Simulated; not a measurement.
# Sb4S8Mn2, a composed functional: a self-consistent calculation at fixed positions

Program: an electronic-structure code (development build), plane waves with its own PAW datasets. The cell is a known structure type with other elements put in, then strained and with its atoms displaced. It was generated, and needn't be a real material.

## Input

Lengths are in Å, energies in eV and positions fractional. Keys for the starting density, mixing and convergence are left out.

```yaml
crystal:
  lattice:
    - [0.055906, 5.302759, 5.309444]
    - [5.310085, -0.057456, 5.422806]
    - [5.323662, 5.429698, -0.071033]
  atoms:
    - { symbol: Sb, position: [0.640225, 0.605283, 0.611659] }
    - { symbol: Sb, position: [0.096915, 0.654204, 0.613721] }
    - { symbol: Sb, position: [0.63799, 0.633611, 0.107379] }
    - { symbol: Sb, position: [0.637359, 0.109626, 0.62537] }
    - { symbol: S, position: [0.398443, 0.371484, 0.377853] }
    - { symbol: S, position: [0.402639, 0.874043, 0.842571] }
    - { symbol: S, position: [0.359041, 0.387043, 0.886358] }
    - { symbol: S, position: [0.869042, 0.384095, 0.879446] }
    - { symbol: S, position: [0.820963, 0.40039, 0.366682] }
    - { symbol: S, position: [0.873473, 0.864804, 0.852186] }
    - { symbol: S, position: [0.400624, 0.846385, 0.366358] }
    - { symbol: S, position: [0.840046, 0.899397, 0.38934] }
    - { symbol: Mn, position: [0.019235, 0.015086, 0.968612] }
    - { symbol: Mn, position: [0.256051, 0.237384, 0.217863] }
kpoints:
  mp_grid: { grid: [3, 3, 3], shift: [0.5, 0.5, 0.5] }
magnetization:
  spin_polarized: false
scf:
  occupations: { method: gaussian, width: 0.0496 }
  lower_state_search: "off"
hamiltonian:
  pseudopotentials: { kind: paw }
  xc: { exchange: r2scan, correlation: pbe }
basis:
  ecutwfc: 500
```

## Result

- Free energy: -41044.7718 eV per cell, -2931.7694 eV per atom (its zero depends on the PAW datasets)
- Energy extrapolated to zero smearing: -41044.7664 eV per cell
- Valence electrons: 138
- k-points at the start of the run: 14
- Spin: not polarised

Electrons near each atom are the smooth valence density's integral over a sphere (radii in Å: Sb 1.40, S 1.32, Mn 1.40). The spheres may overlap, only waves up to 11 Å⁻¹ are summed, and the values aren't ionic charges.

| Atom | Electrons |
|---|---|
| Sb 1 | 13.04 |
| Sb 2 | 13.03 |
| Sb 3 | 13.14 |
| Sb 4 | 13.15 |
| S 5 | 5.33 |
| S 6 | 5.48 |
| S 7 | 5.46 |
| S 8 | 5.46 |
| S 9 | 5.57 |
| S 10 | 5.60 |
| S 11 | 5.45 |
| S 12 | 5.48 |
| Mn 13 | 14.18 |
| Mn 14 | 14.26 |

Long-wave Fourier components of the smooth valence density, as its integral over the cell times exp(-iG·r), in electrons:

| h k l | d, Å | Re | Im |
|---|---|---|---|
| 0 0 1 | 6.270 | -3.44 | 7.98 |
| 0 1 0 | 6.248 | -2.89 | 6.15 |
| 1 1 1 | 6.163 | -10.4 | -7.17 |
| 1 0 0 | 6.077 | -4.97 | 9.89 |
| 1 1 0 | 5.399 | -1.89 | -3.13 |
| 1 0 1 | 5.392 | -1.13 | -1.14 |
| 0 1 1 | 5.288 | -2.82 | -1.89 |
| 0 1 -1 | 3.882 | 22.6 | -8.25 |
| 1 1 2 | 3.801 | 22.2 | 8.03 |
| 1 2 1 | 3.794 | 23.1 | -5.03 |
| 1 0 -1 | 3.763 | 22.8 | -11.1 |
| 2 1 1 | 3.752 | 23.8 | -4.27 |
| 1 -1 0 | 3.751 | 24.0 | -5.08 |
| 1 0 2 | 3.287 | 19.8 | 23.6 |

This state isn't known to be the ground state.
